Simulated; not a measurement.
# O8Li4Cr4, BLYP: a self-consistent calculation at fixed positions

Program: an electronic-structure code (development build), plane waves with its own PAW datasets. The cell is a slab in vacuum. It was generated, and needn't be a real material.

## Input

Lengths are in Å, energies in eV and positions fractional. Keys for the starting density, mixing and convergence are left out.

```yaml
crystal:
  lattice:
    - [2.88394, 0.0, 0.0]
    - [-1.457873, 2.527741, 0.0]
    - [0.0, 0.0, 35.05625224]
  atoms:
    - { symbol: O, position: [0.156877, 0.902002, 0.27009884] }
    - { symbol: O, position: [0.766943, 0.180143, 0.40965971] }
    - { symbol: O, position: [0.404261, 0.517108, 0.54722025] }
    - { symbol: O, position: [0.992524, 0.816638, 0.68453261] }
    - { symbol: O, position: [0.459687, 0.514472, 0.3484154] }
    - { symbol: O, position: [0.070981, 0.836389, 0.48722059] }
    - { symbol: O, position: [0.712187, 0.156887, 0.62330867] }
    - { symbol: O, position: [0.367186, 0.491029, 0.75753255] }
    - { symbol: Li, position: [0.810525, 0.244866, 0.31255766] }
    - { symbol: Li, position: [0.377847, 0.491569, 0.44791321] }
    - { symbol: Li, position: [0.065601, 0.830261, 0.58255568] }
    - { symbol: Li, position: [0.67637, 0.167621, 0.72325656] }
    - { symbol: Cr, position: [0.460012, 0.522214, 0.24246745] }
    - { symbol: Cr, position: [0.074455, 0.852689, 0.378249] }
    - { symbol: Cr, position: [0.733577, 0.191136, 0.51502423] }
    - { symbol: Cr, position: [0.377447, 0.487517, 0.65254124] }
kpoints:
  mp_grid: { grid: [7, 7, 1], shift: [0.0, 0.5, 0.0] }
magnetization:
  spin_polarized: false
scf:
  occupations: { method: fermi_dirac }
  lower_state_search: "off"
hamiltonian:
  pseudopotentials: { kind: paw }
  xc: blyp
efield:
  axis: 3
  dipole_correction: true
basis:
  ecutwfc: 420
```

## Result

- Free energy: -18917.9019 eV per cell, -1182.3689 eV per atom (its zero depends on the PAW datasets)
- Energy extrapolated to zero smearing: -18917.5872 eV per cell
- Valence electrons: 116
- k-points at the start of the run: 25
- Spin: not polarised

Electrons near each atom are the smooth valence density's integral over a sphere (radii in Å: O 0.95, Li 1.40, Cr 1.40). The spheres may overlap, only waves up to 11 Å⁻¹ are summed, and the values aren't ionic charges.

| Atom | Electrons |
|---|---|
| O 1 | 5.76 |
| O 2 | 5.75 |
| O 3 | 5.75 |
| O 4 | 5.71 |
| O 5 | 5.80 |
| O 6 | 5.80 |
| O 7 | 5.77 |
| O 8 | 5.24 |
| Li 9 | 3.25 |
| Li 10 | 3.22 |
| Li 11 | 3.28 |
| Li 12 | 3.34 |
| Cr 13 | 13.80 |
| Cr 14 | 14.36 |
| Cr 15 | 14.39 |
| Cr 16 | 14.29 |

Long-wave Fourier components of the smooth valence density, as the integral over the cell of the density times exp(-iG·r), in electrons:

| h k l | d, Å | Re | Im |
|---|---|---|---|
| 0 0 1 | 35.056 | -65.6 | -7.26 |
| 0 0 2 | 17.528 | -9.56 | -2.28 |
| 0 0 3 | 11.685 | 17.3 | 7.32 |
| 0 0 4 | 8.764 | 7.38 | 5.18 |
| 0 0 5 | 7.011 | -4.76 | -7.83 |
| 0 0 6 | 5.843 | 2.30 | -14.0 |
| 0 0 7 | 5.008 | -27.2 | 30.0 |
| 0 0 8 | 4.382 | 35.3 | -18.4 |
| 0 0 9 | 3.895 | -4.76 | 0.49 |
| 0 0 10 | 3.506 | -15.2 | 2.03 |
| 0 0 11 | 3.187 | -0.18 | 1.07 |
| 0 0 12 | 2.921 | 11.5 | 1.43 |
| 0 0 13 | 2.697 | 0.17 | -0.79 |
| 0 1 0 | 2.528 | -9.36 | 0.51 |

This state isn't known to be the ground state. Spin polarisation was switched off, and a magnetic state may lie much lower.
